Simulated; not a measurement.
# Na4Hg2Sn2, PBE with spin-orbit coupling: a self-consistent calculation at fixed positions

Program: an electronic-structure code (development build), plane waves with its own PAW datasets. The cell is a known structure type with other elements put in, then strained and with its atoms displaced. It was generated, and needn't be a real material.

## Input

Lengths are in Å, energies in eV and positions fractional. Keys for the starting density, mixing and convergence are left out.

```yaml
crystal:
  lattice:
    - [5.09001, 0.16222, 0.017875]
    - [-2.404518, 4.381886, -0.000466]
    - [0.03622, 0.019821, 10.214618]
  atoms:
    - { symbol: Na, position: [0.359884, 0.646065, 0.435944] }
    - { symbol: Na, position: [0.657614, 0.316269, 0.891416] }
    - { symbol: Na, position: [0.290691, 0.651195, 0.082818] }
    - { symbol: Na, position: [0.608233, 0.270099, 0.595121] }
    - { symbol: Hg, position: [0.010316, 0.001408, 0.236704] }
    - { symbol: Hg, position: [0.008317, 0.034043, 0.758655] }
    - { symbol: Sn, position: [0.336666, 0.667173, 0.759559] }
    - { symbol: Sn, position: [0.675792, 0.305731, 0.23919] }
kpoints:
  mp_grid: { grid: [4, 4, 2], shift: [0.5, 0.5, 0.0] }
magnetization:
  noncollinear: true
  spin_orbit: true
scf:
  occupations: { method: gaussian, width: 0.0372 }
hamiltonian:
  pseudopotentials: { kind: paw_fr }
  xc: pbe
basis:
  ecutwfc: 420
```

## Result

- Free energy: -45708.3322 eV per cell, -5713.5415 eV per atom (its zero depends on the PAW datasets)
- Energy extrapolated to zero smearing: -45708.3309 eV per cell
- Valence electrons: 104
- k-points at the start of the run: 16
- Spin: spinor wavefunctions, with every site's spin moment under 0.01 μB

Electrons near each atom are the smooth valence density's integral over a sphere (radii in Å: Na 1.40, Hg 1.40, Sn 1.40). The spheres may overlap, only waves up to 11 Å⁻¹ are summed, and the values aren't ionic charges.

| Atom | Electrons |
|---|---|
| Na 1 | 8.21 |
| Na 2 | 8.28 |
| Na 3 | 8.25 |
| Na 4 | 8.26 |
| Hg 5 | 18.58 |
| Hg 6 | 18.59 |
| Sn 7 | 12.25 |
| Sn 8 | 12.21 |

Long-wave Fourier components of the smooth valence density, as its integral over the cell times exp(-iG·r), in electrons:

| h k l | d, Å | Re | Im |
|---|---|---|---|
| 0 0 1 | 10.214 | 3.46 | 2.69 |
| 0 0 2 | 5.107 | -42.0 | -1.88 |
| 1 0 0 | 4.540 | 4.80 | -3.53 |
| 0 1 0 | 4.456 | 9.54 | -6.54 |
| 1 -1 0 | 4.299 | 4.38 | 3.59 |
| 1 0 1 | 4.161 | 11.3 | -3.76 |
| 1 0 -1 | 4.137 | 0.36 | 3.67 |
| 0 1 1 | 4.090 | -1.26 | -0.09 |
| 0 1 -1 | 4.079 | 2.05 | 0.72 |
| 1 -1 1 | 3.969 | -7.54 | -1.05 |
| 1 -1 -1 | 3.957 | 5.25 | -1.36 |
| 1 0 2 | 3.407 | -26.9 | -4.24 |
| 0 0 3 | 3.405 | -13.1 | -0.81 |
| 1 0 -2 | 3.380 | -23.5 | -1.86 |

This state isn't known to be the ground state.
